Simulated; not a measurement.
# TeCs2Br6, a composed functional: a self-consistent calculation at fixed positions

Program: an electronic-structure code (development build), plane waves with its own PAW datasets. The cell is a known structure type with other elements put in, then strained and with its atoms displaced. It was generated, and needn't be a real material.

## Input

Lengths are in Å, energies in eV and positions fractional. Keys for the starting density, mixing and convergence are left out.

```yaml
crystal:
  lattice:
    - [-8.4e-05, 5.661352, 5.490379]
    - [5.385293, 0.177794, 5.312501]
    - [5.460791, 5.558973, 0.102296]
  atoms:
    - { symbol: Te, position: [0.989332, 0.988538, 0.014387] }
    - { symbol: Cs, position: [0.24513, 0.285821, 0.247781] }
    - { symbol: Cs, position: [0.745462, 0.777681, 0.728179] }
    - { symbol: Br, position: [0.758998, 0.245415, 0.236397] }
    - { symbol: Br, position: [0.225248, 0.7654, 0.253325] }
    - { symbol: Br, position: [0.252201, 0.766451, 0.767995] }
    - { symbol: Br, position: [0.768366, 0.232, 0.764742] }
    - { symbol: Br, position: [0.236379, 0.249993, 0.747808] }
    - { symbol: Br, position: [0.758745, 0.744139, 0.242227] }
kpoints:
  mp_grid: { grid: [2, 2, 2], shift: [0, 0, 0] }
magnetization:
  spin_polarized: false
scf:
  occupations: { method: fermi_dirac }
hamiltonian:
  pseudopotentials: { kind: paw }
  xc:
    exchange: pbe
    correlation: pbe
    exx: { coeff: 0.222, omega: 0.215 }
basis:
  ecutwfc: 420
```

## Result

The hybrid ran on the mesh above. Its free energy and density were then corrected to a 3×3×3 mesh, by adding the change that a PBE run showed between the two meshes.

- Free energy: -35052.5058 eV per cell, -3894.7229 eV per atom (its zero depends on the PAW datasets)
- Valence electrons: 76
- k-points at the start of the run: 8
- Spin: not polarised

Electrons near each atom are the smooth valence density's integral over a sphere (radii in Å: Te 1.40, Cs 1.40, Br 1.40). The spheres may overlap, only waves up to 11 Å⁻¹ are summed, and the values aren't ionic charges.

| Atom | Electrons |
|---|---|
| Te 1 | 13.98 |
| Cs 2 | 6.69 |
| Cs 3 | 6.69 |
| Br 4 | 6.13 |
| Br 5 | 6.11 |
| Br 6 | 6.14 |
| Br 7 | 6.12 |
| Br 8 | 6.09 |
| Br 9 | 6.13 |

Long-wave Fourier components of the smooth valence density, as the integral over the cell of the density times exp(-iG·r), in electrons:

| h k l | d, Å | Re | Im |
|---|---|---|---|
| 1 0 0 | 6.378 | 16.3 | 0.87 |
| 1 1 1 | 6.375 | 17.6 | 0.31 |
| 0 0 1 | 6.219 | 14.5 | -1.26 |
| 0 1 0 | 6.104 | 14.9 | 0.93 |
| 1 0 1 | 5.515 | 11.7 | -1.24 |
| 0 1 1 | 5.422 | 11.7 | 1.83 |
| 1 1 0 | 5.345 | 11.4 | 3.03 |
| 2 1 1 | 3.941 | 11.8 | -0.92 |
| 1 1 2 | 3.895 | 11.9 | 1.68 |
| 1 -1 0 | 3.839 | 11.5 | 1.83 |
| 1 0 -1 | 3.834 | 11.4 | 2.24 |
| 1 2 1 | 3.779 | 11.2 | -1.06 |
| 0 1 -1 | 3.743 | 10.9 | -1.17 |
| 2 1 2 | 3.369 | 9.44 | 0.20 |

This state isn't known to be the ground state.
